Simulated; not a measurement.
# Te4In4Br4, PBE: a self-consistent calculation at fixed positions

Program: an electronic-structure code (development build), plane waves with its own PAW datasets. The cell is strained, with displaced atoms. It was generated, and needn't be a real material.

## Input

Lengths are in Å, energies in eV and positions fractional. Keys for the starting density, mixing and convergence are left out.

```yaml
crystal:
  lattice:
    - [7.182994, 0.021964, -0.004882]
    - [0.022642, 7.436777, 0.000141]
    - [3.39937, 0.010547, 7.311072]
  atoms:
    - { symbol: Te, position: [0.795289, 0.132109, 0.42168] }
    - { symbol: Te, position: [0.732282, 0.662687, 0.044259] }
    - { symbol: Te, position: [0.211163, 0.888328, 0.539138] }
    - { symbol: Te, position: [0.294822, 0.348986, 0.927553] }
    - { symbol: In, position: [0.840518, 0.322803, 0.108631] }
    - { symbol: In, position: [0.632457, 0.800024, 0.369657] }
    - { symbol: In, position: [0.12665, 0.725734, 0.88284] }
    - { symbol: In, position: [0.352355, 0.197117, 0.637966] }
    - { symbol: Br, position: [0.772822, 0.088016, 0.922774] }
    - { symbol: Br, position: [0.754249, 0.581763, 0.594706] }
    - { symbol: Br, position: [0.2419, 0.890431, 0.095973] }
    - { symbol: Br, position: [0.255825, 0.417728, 0.422062] }
kpoints:
  mp_grid: { grid: [3, 3, 3], shift: [0.5, 0.5, 0.5] }
magnetization:
  spin_polarized: false
scf:
  occupations: { method: fermi_dirac }
  lower_state_search: "off"
hamiltonian:
  pseudopotentials: { kind: paw }
  xc: pbe
basis:
  ecutwfc: 420
```

## Result

- Free energy: -61448.9909 eV per cell, -5120.7492 eV per atom (its zero depends on the PAW datasets)
- Energy extrapolated to zero smearing: -61448.9908 eV per cell
- Valence electrons: 144
- k-points at the start of the run: 14
- Spin: not polarised

Electrons near each atom are the smooth valence density's integral over a sphere (radii in Å: Te 1.40, In 1.40, Br 1.40). The spheres may overlap, only waves up to 11 Å⁻¹ are summed, and the values aren't ionic charges.

| Atom | Electrons |
|---|---|
| Te 1 | 14.09 |
| Te 2 | 14.22 |
| Te 3 | 14.10 |
| Te 4 | 14.17 |
| In 5 | 11.48 |
| In 6 | 11.45 |
| In 7 | 11.47 |
| In 8 | 11.57 |
| Br 9 | 6.11 |
| Br 10 | 6.01 |
| Br 11 | 6.08 |
| Br 12 | 6.05 |

Long-wave Fourier components of the smooth valence density, as its integral over the cell times exp(-iG·r), in electrons:

| h k l | d, Å | Re | Im |
|---|---|---|---|
| 0 1 0 | 7.437 | 4.52 | 0.94 |
| 0 0 1 | 7.313 | 2.15 | -0.14 |
| 1 0 0 | 6.515 | 2.54 | 0.97 |
| 1 0 1 | 6.378 | 40.7 | 4.58 |
| 0 1 1 | 5.215 | -21.3 | 0.13 |
| 0 1 -1 | 5.214 | -28.3 | 3.74 |
| 1 1 0 | 4.914 | -2.11 | -0.91 |
| 1 -1 0 | 4.887 | 3.75 | -5.59 |
| 1 1 1 | 4.854 | -23.4 | -0.36 |
| 1 -1 1 | 4.828 | 25.6 | 2.89 |
| 1 0 -1 | 4.085 | -19.7 | 4.03 |
| 1 0 2 | 3.984 | 4.97 | 1.28 |
| 0 2 0 | 3.718 | -29.0 | 4.88 |
| 0 0 2 | 3.657 | 39.6 | 6.19 |

This state isn't known to be the ground state.
